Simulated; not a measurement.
# O2Nd, a composed functional: a self-consistent calculation at fixed positions

Program: an electronic-structure code (development build), plane waves with its own PAW datasets. The cell is a known structure type with other elements put in, at an estimated volume. It was generated, and needn't be a real material.

## Input

Lengths are in Å, energies in eV and positions fractional. Keys for the starting density, mixing and convergence are left out.

```yaml
crystal:
  lattice:
    - [0.0, 3.815951, 0.0]
    - [3.815951, 0.0, 0.0]
    - [1.907975, 1.907975, -3.191613]
  atoms:
    - { symbol: O, position: [0.399, 0.399, 0.202] }
    - { symbol: O, position: [0.601, 0.601, 0.798] }
    - { symbol: Nd, position: [0.0, 0.0, 0.0] }
kpoints:
  mp_grid: { grid: [3, 3, 3], shift: [0, 0, 0] }
magnetization:
  spin_polarized: false
scf:
  occupations: { method: fermi_dirac }
hamiltonian:
  pseudopotentials: { kind: paw }
  xc:
    exchange: pbe
    correlation: pbe
    exx: { coeff: 0.414, omega: 0.11 }
basis:
  ecutwfc: 420
```

## Result

The hybrid ran on the mesh above. Its free energy and density were then corrected to a 6×6×6 mesh, by adding the change that a PBE run showed between the two meshes.

- Free energy: -8465.5408 eV per cell, -2821.8469 eV per atom (its zero depends on the PAW datasets)
- Valence electrons: 26
- Spin: not polarised

Electrons near each atom are the smooth valence density's integral over a sphere (radii in Å: O 0.95, Nd 1.40). The spheres may overlap, only waves up to 11 Å⁻¹ are summed, and the values aren't ionic charges.

| Atom | Electrons |
|---|---|
| O 1 | 6.04 |
| O 2 | 6.04 |
| Nd 3 | 11.58 |

Long-wave Fourier components of the smooth valence density, as its integral over the cell times exp(-iG·r), in electrons:

| h k l | d, Å | Re | Im |
|---|---|---|---|
| 1 0 0 | 3.275 | -0.03 | 0.00 |
| 1 0 1 | 3.275 | -0.03 | 0.00 |
| 0 0 1 | 3.192 | 9.69 | 0.00 |
| 1 1 1 | 2.698 | 14.0 | 0.00 |
| 1 -1 0 | 2.698 | 14.0 | 0.00 |
| 1 1 0 | 2.061 | 5.26 | 0.00 |
| 1 -1 -1 | 2.061 | 5.26 | 0.00 |
| 1 1 2 | 2.061 | 5.26 | 0.00 |
| 1 -1 1 | 2.061 | 5.26 | 0.00 |
| 0 2 1 | 1.908 | 8.44 | 0.00 |
| 2 0 1 | 1.908 | 8.35 | 0.00 |
| 1 0 -1 | 1.858 | 4.96 | 0.00 |
| 0 1 2 | 1.858 | 4.94 | 0.00 |
| 0 1 -1 | 1.858 | 4.94 | 0.00 |

A later search on this cell and these settings reached a lower state, so the state above isn't the ground state.
